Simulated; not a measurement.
# SrCdSb2, PBE: a self-consistent calculation at fixed positions

Program: an electronic-structure code (development build), plane waves with its own PAW datasets. The cell is a crystal's, with a point defect. It was generated, and needn't be a real material.

## Input

Lengths are in Å, energies in eV and positions fractional. Keys for the starting density, mixing and convergence are left out.

```yaml
crystal:
  lattice:
    - [2.091693, 3.881822, 0.007043]
    - [-2.347576, 4.029556, 0.014062]
    - [-0.011658, 0.02024, 7.919533]
  atoms:
    - { symbol: Sr, position: [0.005693, 0.984572, 0.006856] }
    - { symbol: Cd, position: [0.34813, 0.313287, 0.631272] }
    - { symbol: Sb, position: [0.32599, 0.352485, 0.244633] }
    - { symbol: Sb, position: [0.670267, 0.672709, 0.754825] }
kpoints:
  mp_grid: { grid: [5, 5, 3], shift: [0.0, 0.0, 0.5] }
magnetization:
  spin_polarized: false
scf:
  occupations: { method: fermi_dirac }
  lower_state_search: "off"
hamiltonian:
  pseudopotentials: { kind: paw }
  xc: pbe
basis:
  ecutwfc: 420
```

## Result

- Free energy: -24768.2617 eV per cell, -6192.0654 eV per atom (its zero depends on the PAW datasets)
- Energy extrapolated to zero smearing: -24768.2022 eV per cell
- Valence electrons: 60
- k-points at the start of the run: 38
- Spin: not polarised

Electrons near each atom are the smooth valence density's integral over a sphere (radii in Å: Sr 1.40, Cd 1.40, Sb 1.40). The spheres may overlap, only waves up to 11 Å⁻¹ are summed, and the values aren't ionic charges.

| Atom | Electrons |
|---|---|
| Sr 1 | 8.09 |
| Cd 2 | 18.76 |
| Sb 3 | 13.01 |
| Sb 4 | 13.23 |

Long-wave Fourier components of the smooth valence density, as the integral over the cell of the density times exp(-iG·r), in electrons:

| h k l | d, Å | Re | Im |
|---|---|---|---|
| 0 0 1 | 7.919 | -3.20 | 13.3 |
| 0 1 0 | 3.978 | -11.6 | -12.8 |
| 0 0 2 | 3.960 | -16.7 | -16.1 |
| 1 1 0 | 3.949 | -12.9 | 14.3 |
| 1 0 0 | 3.761 | -12.9 | -12.7 |
| 0 1 1 | 3.562 | 2.11 | 6.67 |
| 0 1 -1 | 3.548 | 15.8 | 12.9 |
| 1 1 1 | 3.541 | 18.6 | -15.3 |
| 1 1 -1 | 3.527 | 2.24 | -0.94 |
| 1 0 1 | 3.398 | 2.08 | 1.19 |
| 1 0 -1 | 3.398 | 19.2 | 14.4 |
| 0 1 2 | 2.813 | 0.80 | 5.32 |
| 1 1 2 | 2.803 | 24.9 | 5.20 |
| 0 1 -2 | 2.799 | 26.2 | -4.09 |

This state isn't known to be the ground state.
